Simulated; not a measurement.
# Mg2N4Be4, PBE: a self-consistent calculation at fixed positions

Program: an electronic-structure code (development build), plane waves with its own PAW datasets. The cell is strained, with displaced atoms. It was generated, and needn't be a real material.

## Input

Lengths are in Å, energies in eV and positions fractional. Keys for the starting density, mixing and convergence are left out.

```yaml
crystal:
  lattice:
    - [4.466171, 2.667183, -0.014929]
    - [-1.432488, 2.56978, -0.00952]
    - [-0.004656, -0.021613, 5.068173]
  atoms:
    - { symbol: Mg, position: [0.030818, 0.984507, 0.992067] }
    - { symbol: Mg, position: [0.509846, 0.478804, 0.999782] }
    - { symbol: "N", position: [0.163641, 0.47732, 0.255183] }
    - { symbol: "N", position: [0.678007, 0.004795, 0.286162] }
    - { symbol: "N", position: [0.332312, 0.971075, 0.732894] }
    - { symbol: "N", position: [0.829018, 0.498988, 0.718512] }
    - { symbol: Be, position: [0.164933, 0.483655, 0.631834] }
    - { symbol: Be, position: [0.695042, 0.034918, 0.592539] }
    - { symbol: Be, position: [0.342851, 0.021061, 0.371481] }
    - { symbol: Be, position: [0.843431, 0.498221, 0.379407] }
kpoints:
  mp_grid: { grid: [4, 6, 4], shift: [0.5, 0.0, 0.5] }
magnetization:
  spin_polarized: false
scf:
  occupations: { method: fermi_dirac }
  lower_state_search: "off"
hamiltonian:
  pseudopotentials: { kind: paw }
  xc: pbe
basis:
  ecutwfc: 420
```

## Result

- Free energy: -5764.0217 eV per cell, -576.4022 eV per atom (its zero depends on the PAW datasets)
- Energy extrapolated to zero smearing: -5764.0217 eV per cell
- Valence electrons: 48
- k-points at the start of the run: 48
- Spin: not polarised

Electrons near each atom are the smooth valence density's integral over a sphere (radii in Å: Mg 1.40, N 1.02, Be 1.31). The spheres may overlap, only waves up to 11 Å⁻¹ are summed, and the values aren't ionic charges.

| Atom | Electrons |
|---|---|
| Mg 1 | 9.80 |
| Mg 2 | 9.60 |
| N 3 | 5.10 |
| N 4 | 5.19 |
| N 5 | 5.08 |
| N 6 | 5.15 |
| Be 7 | 3.34 |
| Be 8 | 4.02 |
| Be 9 | 3.28 |
| Be 10 | 3.79 |

Long-wave Fourier components of the smooth valence density, as the integral over the cell of the density times exp(-iG·r), in electrons:

| h k l | d, Å | Re | Im |
|---|---|---|---|
| 1 0 0 | 5.200 | 0.37 | -0.79 |
| 0 0 1 | 5.068 | 10.9 | 0.31 |
| 1 0 -1 | 3.640 | -0.29 | -2.37 |
| 1 0 1 | 3.619 | 0.22 | -2.20 |
| 0 1 0 | 2.941 | 0.00 | -0.54 |
| 2 0 0 | 2.600 | 5.29 | -3.18 |
| 1 1 0 | 2.593 | 6.82 | -0.54 |
| 0 1 -1 | 2.551 | 0.73 | -0.38 |
| 0 1 1 | 2.537 | -1.38 | 0.13 |
| 0 0 2 | 2.534 | 1.76 | 0.43 |
| 1 -1 0 | 2.528 | 6.11 | -2.65 |
| 2 0 -1 | 2.318 | 21.6 | -3.64 |
| 1 1 -1 | 2.316 | 4.69 | -1.19 |
| 2 0 1 | 2.308 | 5.05 | -3.02 |

This state isn't known to be the ground state.
